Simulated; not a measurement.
# Yb2Cu2Ti6, r2SCAN: a self-consistent calculation at fixed positions

Program: an electronic-structure code (development build), plane waves with its own PAW datasets. The cell is a known structure type with other elements put in, at an estimated volume. It was generated, and needn't be a real material.

## Input

Lengths are in Å, energies in eV and positions fractional. Keys for the starting density, mixing and convergence are left out.

```yaml
crystal:
  lattice:
    - [0.0, 4.005341, 0.0]
    - [5.62456, -2.002671, 0.0]
    - [2.847584, 0.0, -7.482944]
  atoms:
    - { symbol: Yb, position: [0.0, 0.0, 0.5] }
    - { symbol: Yb, position: [0.0, 0.0, 0.0] }
    - { symbol: Cu, position: [0.3893, 0.7786, 0.8058] }
    - { symbol: Cu, position: [0.6107, 0.2214, 0.1942] }
    - { symbol: Ti, position: [0.7504, 0.5008, 0.875] }
    - { symbol: Ti, position: [0.2496, 0.4992, 0.125] }
    - { symbol: Ti, position: [0.25, 0.5, 0.6249] }
    - { symbol: Ti, position: [0.75, 0.5, 0.3751] }
    - { symbol: Ti, position: [0.389, 0.778, 0.3053] }
    - { symbol: Ti, position: [0.611, 0.222, 0.6947] }
kpoints:
  mp_grid: { grid: [5, 4, 3], shift: [0.0, 0.0, 0.5] }
magnetization:
  spin_polarized: false
scf:
  occupations: { method: fermi_dirac }
  lower_state_search: standard
hamiltonian:
  pseudopotentials: { kind: paw }
  xc: r2scan
basis:
  ecutwfc: 500
```

## Result

- Free energy: -55896.5370 eV per cell, -5589.6537 eV per atom (its zero depends on the PAW datasets)
- Energy extrapolated to zero smearing: -55896.2775 eV per cell
- Valence electrons: 158
- k-points at the start of the run: 31
- Spin: not polarised

Electrons near each atom are the smooth valence density's integral over a sphere (radii in Å: Yb 1.40, Cu 1.40, Ti 1.40). The spheres may overlap, only waves up to 11 Å⁻¹ are summed, and the values aren't ionic charges.

| Atom | Electrons |
|---|---|
| Yb 1 | 22.11 |
| Yb 2 | 22.09 |
| Cu 3 | 19.01 |
| Cu 4 | 19.01 |
| Ti 5 | 11.16 |
| Ti 6 | 11.16 |
| Ti 7 | 11.29 |
| Ti 8 | 11.29 |
| Ti 9 | 11.38 |
| Ti 10 | 11.38 |

Long-wave Fourier components of the smooth valence density, as its integral over the cell times exp(-iG·r), in electrons:

| h k l | d, Å | Re | Im |
|---|---|---|---|
| 0 0 1 | 7.483 | 4.94 | 0.00 |
| 0 1 1 | 5.273 | -12.4 | 0.00 |
| 0 1 0 | 5.257 | 11.2 | 0.00 |
| 1 0 0 | 3.743 | -0.58 | 0.00 |
| 1 -1 0 | 3.743 | -0.58 | 0.00 |
| 0 0 2 | 3.741 | -0.55 | 0.00 |
| 0 1 2 | 3.741 | -0.77 | 0.00 |
| 0 1 -1 | 3.723 | 14.5 | 0.00 |
| 1 0 1 | 3.531 | 4.92 | 0.00 |
| 1 -1 -1 | 3.531 | 4.92 | 0.00 |
| 1 0 -1 | 3.190 | -12.7 | 0.00 |
| 1 -1 1 | 3.190 | -12.7 | 0.00 |
| 1 0 2 | 2.832 | 46.2 | 0.00 |
| 1 -1 -2 | 2.832 | 46.2 | 0.00 |

This state isn't known to be the ground state.
